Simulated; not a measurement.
# Br8Be4, PBE: a self-consistent calculation at fixed positions

Program: an electronic-structure code (development build), plane waves with its own PAW datasets. The cell is a slab in vacuum. It was generated, and needn't be a real material.

## Input

Lengths are in Å, energies in eV and positions fractional. Keys for the starting density, mixing and convergence are left out.

```yaml
crystal:
  lattice:
    - [6.311099, 0.0, 0.0]
    - [2.2363, -4.963425, 0.0]
    - [0.0, 0.0, 25.78461156]
  atoms:
    - { symbol: Br, position: [0.180685, 0.107168, 0.32965399] }
    - { symbol: Br, position: [0.713972, 0.359037, 0.52314304] }
    - { symbol: Br, position: [0.363857, 0.134654, 0.47078336] }
    - { symbol: Br, position: [0.923627, 0.362109, 0.67034601] }
    - { symbol: Br, position: [0.604527, 0.394233, 0.37723015] }
    - { symbol: Br, position: [0.12781, 0.684273, 0.57583796] }
    - { symbol: Br, position: [0.936329, 0.868148, 0.42151636] }
    - { symbol: Br, position: [0.476082, 0.068154, 0.61725343] }
    - { symbol: Be, position: [0.877002, 0.081421, 0.34805282] }
    - { symbol: Be, position: [0.424678, 0.285928, 0.54463069] }
    - { symbol: Be, position: [0.659172, 0.182636, 0.45049409] }
    - { symbol: Be, position: [0.188923, 0.431186, 0.64907954] }
kpoints:
  mp_grid: { grid: [3, 4, 1], shift: [0.0, 0.5, 0.0] }
magnetization:
  spin_polarized: false
scf:
  occupations: { method: gaussian, width: 0.1576 }
  lower_state_search: "off"
hamiltonian:
  pseudopotentials: { kind: paw }
  xc: pbe
efield:
  axis: 3
  dipole_correction: true
  amplitude: 0.288
basis:
  ecutwfc: 420
```

## Result

- Free energy: -22645.9592 eV per cell, -1887.1633 eV per atom (its zero depends on the PAW datasets)
- Energy extrapolated to zero smearing: -22645.9592 eV per cell
- Valence electrons: 64
- k-points at the start of the run: 6
- Spin: not polarised

Electrons near each atom are the smooth valence density's integral over a sphere (radii in Å: Br 1.40, Be 1.31). The spheres may overlap, only waves up to 11 Å⁻¹ are summed, and the values aren't ionic charges.

| Atom | Electrons |
|---|---|
| Br 1 | 6.14 |
| Br 2 | 6.20 |
| Br 3 | 6.23 |
| Br 4 | 6.18 |
| Br 5 | 6.26 |
| Br 6 | 6.11 |
| Br 7 | 6.26 |
| Br 8 | 6.16 |
| Be 9 | 2.33 |
| Be 10 | 2.22 |
| Be 11 | 2.63 |
| Be 12 | 2.10 |

Long-wave Fourier components of the smooth valence density, as its integral over the cell times exp(-iG·r), in electrons:

| h k l | d, Å | Re | Im |
|---|---|---|---|
| 0 0 1 | 25.785 | -48.6 | -0.68 |
| 0 0 2 | 12.892 | 15.7 | 0.73 |
| 0 0 3 | 8.595 | 9.08 | -0.19 |
| 0 0 4 | 6.446 | -12.6 | -0.34 |
| 1 0 0 | 5.754 | 1.20 | -0.38 |
| 1 0 1 | 5.616 | 0.95 | 0.57 |
| 1 0 -1 | 5.616 | 2.00 | -1.55 |
| 1 0 2 | 5.254 | -8.32 | 1.54 |
| 1 0 -2 | 5.254 | -3.49 | 2.28 |
| 0 0 5 | 5.157 | 2.91 | 0.38 |
| 0 1 0 | 4.963 | 3.05 | -15.0 |
| 1 1 0 | 4.878 | 1.47 | 1.43 |
| 0 1 1 | 4.874 | -3.11 | 4.20 |
| 0 1 -1 | 4.874 | -1.63 | 15.8 |

This state isn't known to be the ground state.
